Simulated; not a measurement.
# Bi2K2F12, a composed functional: a self-consistent calculation at fixed positions

Program: an electronic-structure code (development build), plane waves with its own PAW datasets. The cell is disordered. It was generated, and needn't be a real material.

## Input

Lengths are in Å, energies in eV and positions fractional. Keys for the starting density, mixing and convergence are left out.

```yaml
crystal:
  lattice:
    - [6.9576, -0.257076, -0.296074]
    - [-0.610981, 6.115779, -1.415047]
    - [0.186203, -0.28264, 6.996387]
  atoms:
    - { symbol: Bi, position: [0.442603, 0.249514, 0.299077] }
    - { symbol: Bi, position: [0.640558, 0.330372, 0.760018] }
    - { symbol: K, position: [0.963789, 0.439735, 0.351821] }
    - { symbol: K, position: [0.122374, 0.940357, 0.860869] }
    - { symbol: F, position: [0.656335, 0.742877, 0.497481] }
    - { symbol: F, position: [0.940639, 0.01543, 0.488875] }
    - { symbol: F, position: [0.024213, 0.396651, 0.77137] }
    - { symbol: F, position: [0.292258, 0.403864, 0.65443] }
    - { symbol: F, position: [0.538453, 0.84284, 0.198272] }
    - { symbol: F, position: [0.677929, 0.078038, 0.003732] }
    - { symbol: F, position: [0.443108, 0.657767, 0.93109] }
    - { symbol: F, position: [0.56156, 0.845342, 0.767287] }
    - { symbol: F, position: [0.373849, 0.678992, 0.524729] }
    - { symbol: F, position: [0.2856, 0.938807, 0.458763] }
    - { symbol: F, position: [0.902664, 0.842952, 0.207487] }
    - { symbol: F, position: [0.190892, 0.541921, 0.012314] }
kpoints:
  mp_grid: { grid: [3, 3, 3], shift: [0.5, 0.5, 0.0] }
magnetization:
  spin_polarized: false
scf:
  occupations: { method: methfessel_paxton, width: 0.1032 }
  lower_state_search: "off"
hamiltonian:
  pseudopotentials: { kind: paw }
  xc:
    exchange: { pbe: { weight: 1.0, kappa: 0.762, mu: 0.1423 } }
    correlation: { pbe: { weight: 1.0, beta: 0.0578 } }
basis:
  ecutwfc: 420
```

## Result

- Free energy: -37163.2254 eV per cell, -2322.7016 eV per atom (its zero depends on the PAW datasets)
- Energy extrapolated to zero smearing: -37163.2219 eV per cell
- Valence electrons: 132
- k-points at the start of the run: 14
- Spin: not polarised

Electrons near each atom are the smooth valence density's integral over a sphere (radii in Å: Bi 1.40, K 1.40, F 0.96). The spheres may overlap, only waves up to 11 Å⁻¹ are summed, and the values aren't ionic charges.

| Atom | Electrons |
|---|---|
| Bi 1 | 12.39 |
| Bi 2 | 12.31 |
| K 3 | 7.78 |
| K 4 | 7.77 |
| F 5 | 6.44 |
| F 6 | 6.44 |
| F 7 | 6.50 |
| F 8 | 6.52 |
| F 9 | 6.45 |
| F 10 | 6.53 |
| F 11 | 6.43 |
| F 12 | 6.44 |
| F 13 | 6.46 |
| F 14 | 6.47 |
| F 15 | 6.45 |
| F 16 | 6.47 |

Long-wave Fourier components of the smooth valence density, as its integral over the cell times exp(-iG·r), in electrons:

| h k l | d, Å | Re | Im |
|---|---|---|---|
| 1 0 0 | 6.907 | -19.6 | -3.71 |
| 0 0 1 | 6.744 | -8.13 | 7.00 |
| 0 1 0 | 6.027 | 0.05 | 4.65 |
| 0 1 -1 | 5.253 | -5.18 | 12.7 |
| 1 0 -1 | 4.949 | -1.30 | 5.67 |
| 1 -1 0 | 4.870 | -3.47 | 15.0 |
| 1 0 1 | 4.711 | 1.44 | 1.44 |
| 1 -1 1 | 4.344 | -20.2 | 1.39 |
| 1 1 0 | 4.272 | 2.13 | 5.67 |
| 1 1 -1 | 4.035 | -7.30 | -3.48 |
| 0 1 1 | 3.991 | 4.03 | -10.6 |
| 1 -1 -1 | 3.644 | -2.27 | 9.28 |
| 2 0 0 | 3.454 | 15.0 | -3.94 |
| 0 0 2 | 3.372 | -3.95 | 13.0 |

This state isn't known to be the ground state.
